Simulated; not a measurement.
# NiTiSb, PBE: a self-consistent calculation at fixed positions

Program: an electronic-structure code (development build), plane waves with its own PAW datasets. The cell is strained, with displaced atoms. It was generated, and needn't be a real material.

## Input

Lengths are in Å, energies in eV and positions fractional. Keys for the starting density, mixing and convergence are left out.

```yaml
crystal:
  lattice:
    - [0.010037, 2.872067, 2.855578]
    - [2.890501, -0.011759, 2.877375]
    - [2.89949, 2.902852, -0.020748]
  atoms:
    - { symbol: Ni, position: [0.026115, 0.065849, 0.941762] }
    - { symbol: Ti, position: [0.332263, 0.240549, 0.229724] }
    - { symbol: Sb, position: [0.778456, 0.773942, 0.646139] }
kpoints:
  mp_grid: { grid: [5, 5, 5], shift: [0.5, 0.5, 0.5] }
magnetization:
  spin_polarized: false
scf:
  occupations: { method: fermi_dirac }
  lower_state_search: "off"
hamiltonian:
  pseudopotentials: { kind: paw }
  xc: pbe
basis:
  ecutwfc: 420
```

## Result

- Free energy: -14824.2932 eV per cell, -4941.4311 eV per atom (its zero depends on the PAW datasets)
- Energy extrapolated to zero smearing: -14824.2490 eV per cell
- Valence electrons: 45
- k-points at the start of the run: 63
- Spin: not polarised

Electrons near each atom are the smooth valence density's integral over a sphere (radii in Å: Ni 1.38, Ti 1.40, Sb 1.40). The spheres may overlap, only waves up to 11 Å⁻¹ are summed, and the values aren't ionic charges.

| Atom | Electrons |
|---|---|
| Ni 1 | 18.37 |
| Ti 2 | 11.24 |
| Sb 3 | 13.58 |

Long-wave Fourier components of the smooth valence density, as its integral over the cell times exp(-iG·r), in electrons:

| h k l | d, Å | Re | Im |
|---|---|---|---|
| 0 0 1 | 3.357 | 8.48 | 4.95 |
| 0 1 0 | 3.343 | 15.1 | -4.15 |
| 1 1 1 | 3.325 | 19.6 | -4.68 |
| 1 0 0 | 3.309 | 11.9 | 0.31 |
| 1 0 1 | 2.893 | -1.04 | 1.51 |
| 0 1 1 | 2.890 | -1.13 | -6.11 |
| 1 1 0 | 2.877 | -3.25 | -1.42 |
| 0 1 -1 | 2.055 | 16.7 | -12.2 |
| 1 1 2 | 2.051 | 18.8 | 5.61 |
| 1 2 1 | 2.039 | 19.3 | -6.52 |
| 1 0 -1 | 2.038 | 17.1 | -12.7 |
| 1 -1 0 | 2.038 | 20.4 | -0.22 |
| 2 1 1 | 2.025 | 18.9 | -6.67 |
| 1 0 2 | 1.754 | 13.2 | 6.74 |

This state isn't known to be the ground state.
